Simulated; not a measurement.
# FeO2H2, a composed functional: a self-consistent calculation at fixed positions

Program: an electronic-structure code (development build), plane waves with its own PAW datasets. The cell is a known structure type with other elements put in, at an estimated volume. It was generated, and needn't be a real material.

## Input

Lengths are in Å, energies in eV and positions fractional. Keys for the starting density, mixing and convergence are left out.

```yaml
crystal:
  lattice:
    - [3.198984, 0.0, 0.0]
    - [-1.599492, 2.770403, 0.0]
    - [0.0, 0.0, 4.712331]
  atoms:
    - { symbol: Fe, position: [0.0, 0.0, 0.0], spin: 4.0 }
    - { symbol: O, position: [0.3333, 0.6667, 0.2153] }
    - { symbol: O, position: [0.6667, 0.3333, 0.7847] }
    - { symbol: H, position: [0.3333, 0.6667, 0.4537] }
    - { symbol: H, position: [0.6667, 0.3333, 0.5463] }
kpoints:
  mp_grid: { grid: [6, 6, 4], shift: [0, 0, 0] }
magnetization:
  spin_polarized: true
scf:
  occupations: { method: fermi_dirac }
hamiltonian:
  pseudopotentials: { kind: paw }
  xc: { preset: r2scan0, exx: 0.337 }
basis:
  ecutwfc: 500
```

## Result

- Free energy: -5651.9918 eV per cell, -1130.3984 eV per atom (its zero depends on the PAW datasets)
- Energy extrapolated to zero smearing: -5651.9918 eV per cell
- Valence electrons: 30
- k-points at the start of the run: 47
- Spin: collinear
- Total spin moment of the cell: about 4.0 μB

Electrons near each atom are the smooth valence density's integral over a sphere (radii in Å: Fe 1.40, O 0.95, H 0.66). The spheres may overlap, only waves up to 11 Å⁻¹ are summed, and the values aren't ionic charges. The spin moments are the program's own, from other spheres that don't overlap.

| Atom | Electrons | Spin moment, μB |
|---|---|---|
| Fe 1 | 15.46 | 3.55 |
| O 2 | 5.81 | 0.06 |
| O 3 | 5.81 | 0.06 |
| H 4 | 0.73 | 0.00 |
| H 5 | 0.73 | 0.00 |

Long-wave Fourier components of the smooth valence density, as its integral over the cell times exp(-iG·r), in electrons:

| h k l | d, Å | Re | Im |
|---|---|---|---|
| 0 0 1 | 4.712 | 14.5 | 0.00 |
| 0 1 0 | 2.770 | 6.20 | 0.00 |
| 1 0 0 | 2.770 | 6.20 | 0.00 |
| 1 -1 0 | 2.770 | 6.19 | 0.00 |
| 0 1 1 | 2.388 | 16.0 | 0.00 |
| 0 1 -1 | 2.388 | 2.83 | 0.00 |
| 1 0 1 | 2.388 | 2.83 | 0.00 |
| 1 0 -1 | 2.388 | 16.0 | 0.00 |
| 1 -1 1 | 2.388 | 16.0 | 0.00 |
| 1 -1 -1 | 2.388 | 2.84 | 0.00 |
| 0 0 2 | 2.356 | 3.36 | 0.00 |
| 0 1 2 | 1.795 | 11.3 | 0.00 |
| 0 1 -2 | 1.795 | 8.06 | 0.00 |
| 1 0 2 | 1.795 | 8.06 | 0.00 |

This state isn't known to be the ground state. A hybrid can settle in a wrong state on a partly filled d or f shell, so these values are doubtful.
